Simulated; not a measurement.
# Ru2As4, a composed functional: a self-consistent calculation at fixed positions

Program: an electronic-structure code (development build), plane waves with its own PAW datasets. The cell is strained, with displaced atoms. It was generated, and needn't be a real material.

## Input

Lengths are in Å, energies in eV and positions fractional. Keys for the starting density, mixing and convergence are left out.

```yaml
crystal:
  lattice:
    - [5.414185, -0.1403, -0.119648]
    - [-0.159828, 6.118444, -0.050707]
    - [-0.065435, -0.024343, 3.055724]
  atoms:
    - { symbol: Ru, position: [0.970103, 0.009133, 0.995467], spin: 2.0 }
    - { symbol: Ru, position: [0.482173, 0.502492, 0.520856], spin: 2.0 }
    - { symbol: As, position: [0.163744, 0.351243, 0.987804], spin: 0.0 }
    - { symbol: As, position: [0.848409, 0.620127, 0.064504], spin: 0.0 }
    - { symbol: As, position: [0.687066, 0.141337, 0.524456], spin: 0.0 }
    - { symbol: As, position: [0.328212, 0.854418, 0.497467], spin: 0.0 }
kpoints:
  mp_grid: { grid: [2, 2, 4], shift: [0, 0, 0] }
magnetization:
  spin_polarized: true
scf:
  occupations: { method: fermi_dirac }
hamiltonian:
  pseudopotentials: { kind: paw }
  xc: { preset: r2scan0, exx: 0.175 }
basis:
  ecutwfc: 500
```

## Result

The hybrid ran on the mesh above. Its free energy and density were then corrected to a 4×3×6 mesh, by adding the change that an r2SCAN run showed between the two meshes.

- Free energy: -31237.1552 eV per cell, -5206.1925 eV per atom (its zero depends on the PAW datasets)
- Valence electrons: 92
- k-points at the start of the run: 12
- Spin: collinear, with every site's spin moment under 0.01 μB

Electrons near each atom are the smooth valence density's integral over a sphere (radii in Å: Ru 1.40, As 1.40). The spheres may overlap, only waves up to 11 Å⁻¹ are summed, and the values aren't ionic charges.

| Atom | Electrons |
|---|---|
| Ru 1 | 15.62 |
| Ru 2 | 15.44 |
| As 3 | 14.46 |
| As 4 | 14.22 |
| As 5 | 14.45 |
| As 6 | 14.15 |

Long-wave Fourier components of the smooth valence density, as its integral over the cell times exp(-iG·r), in electrons:

| h k l | d, Å | Re | Im |
|---|---|---|---|
| 0 1 0 | 6.112 | -1.09 | -1.96 |
| 1 0 0 | 5.405 | 2.91 | 1.03 |
| 1 -1 0 | 4.159 | 6.93 | 5.19 |
| 1 1 0 | 3.947 | 10.8 | 1.17 |
| 0 2 0 | 3.056 | 12.5 | -2.06 |
| 0 0 1 | 3.053 | -0.62 | -0.26 |
| 0 1 -1 | 2.751 | -10.2 | -4.74 |
| 1 -2 0 | 2.722 | -31.1 | 6.09 |
| 0 1 1 | 2.712 | -1.59 | -0.31 |
| 1 0 -1 | 2.710 | 32.9 | 4.54 |
| 2 0 0 | 2.702 | -2.64 | 6.83 |
| 1 0 1 | 2.610 | 36.1 | -1.71 |
| 1 2 0 | 2.602 | 31.3 | 1.44 |
| 2 -1 0 | 2.521 | 19.9 | -1.71 |

This state isn't known to be the ground state.
